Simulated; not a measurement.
# Mn2VGa, PBE: a self-consistent calculation at fixed positions

Program: an electronic-structure code (development build), plane waves with its own PAW datasets. The cell matches entry 1523348 of the Crystallography Open Database, at 0.971 times its volume per atom.

## Input

Lengths are in Å, energies in eV and positions fractional. Keys for the starting density, mixing and convergence are left out.

```yaml
crystal:
  lattice:
    - [0.0, 3.017769, 3.017769]
    - [3.017769, 0.0, 3.017769]
    - [3.017769, 3.017769, 0.0]
  atoms:
    - { symbol: Mn, position: [0.25, 0.25, 0.25] }
    - { symbol: Mn, position: [0.75, 0.75, 0.75] }
    - { symbol: V, position: [0.5, 0.5, 0.5] }
    - { symbol: Ga, position: [0.0, 0.0, 0.0] }
kpoints:
  mp_grid: { grid: [5, 5, 5], shift: [0.0, 0.0, 0.0] }
magnetization:
  spin_polarized: false
scf:
  occupations: { method: methfessel_paxton, width: 0.1392 }
  lower_state_search: "off"
hamiltonian:
  pseudopotentials: { kind: paw }
  xc: pbe
basis:
  ecutwfc: 420
```

## Result

- Free energy: -14493.2603 eV per cell, -3623.3151 eV per atom (its zero depends on the PAW datasets)
- Energy extrapolated to zero smearing: -14493.2615 eV per cell
- Valence electrons: 56
- k-points at the start of the run: 10
- Spin: not polarised

Electrons near each atom are the smooth valence density's integral over a sphere (radii in Å: Mn 1.40, V 1.40, Ga 1.40). The spheres may overlap, only waves up to 11 Å⁻¹ are summed, and the values aren't ionic charges.

| Atom | Electrons |
|---|---|
| Mn 1 | 14.66 |
| Mn 2 | 14.66 |
| V 3 | 12.24 |
| Ga 4 | 12.35 |

Long-wave Fourier components of the smooth valence density, as the integral over the cell of the density times exp(-iG·r), in electrons:

| h k l | d, Å | Re | Im |
|---|---|---|---|
| 0 0 1 | 3.485 | 0.62 | 0.00 |
| 0 1 0 | 3.485 | 0.62 | 0.00 |
| 1 0 0 | 3.485 | 0.62 | 0.00 |
| 1 1 1 | 3.485 | 0.62 | 0.00 |
| 0 1 1 | 3.018 | -3.44 | 0.00 |
| 1 0 1 | 3.018 | -3.44 | 0.00 |
| 1 1 0 | 3.018 | -3.44 | 0.00 |
| 0 1 -1 | 2.134 | 29.2 | 0.00 |
| 1 0 -1 | 2.134 | 29.2 | 0.00 |
| 1 1 2 | 2.134 | 29.2 | 0.00 |
| 1 2 1 | 2.134 | 29.2 | 0.00 |
| 1 -1 0 | 2.134 | 29.2 | 0.00 |
| 2 1 1 | 2.134 | 29.2 | 0.00 |
| 0 1 2 | 1.820 | 1.42 | 0.00 |

This state isn't known to be the ground state. Spin polarisation was switched off, and a magnetic state may lie much lower.
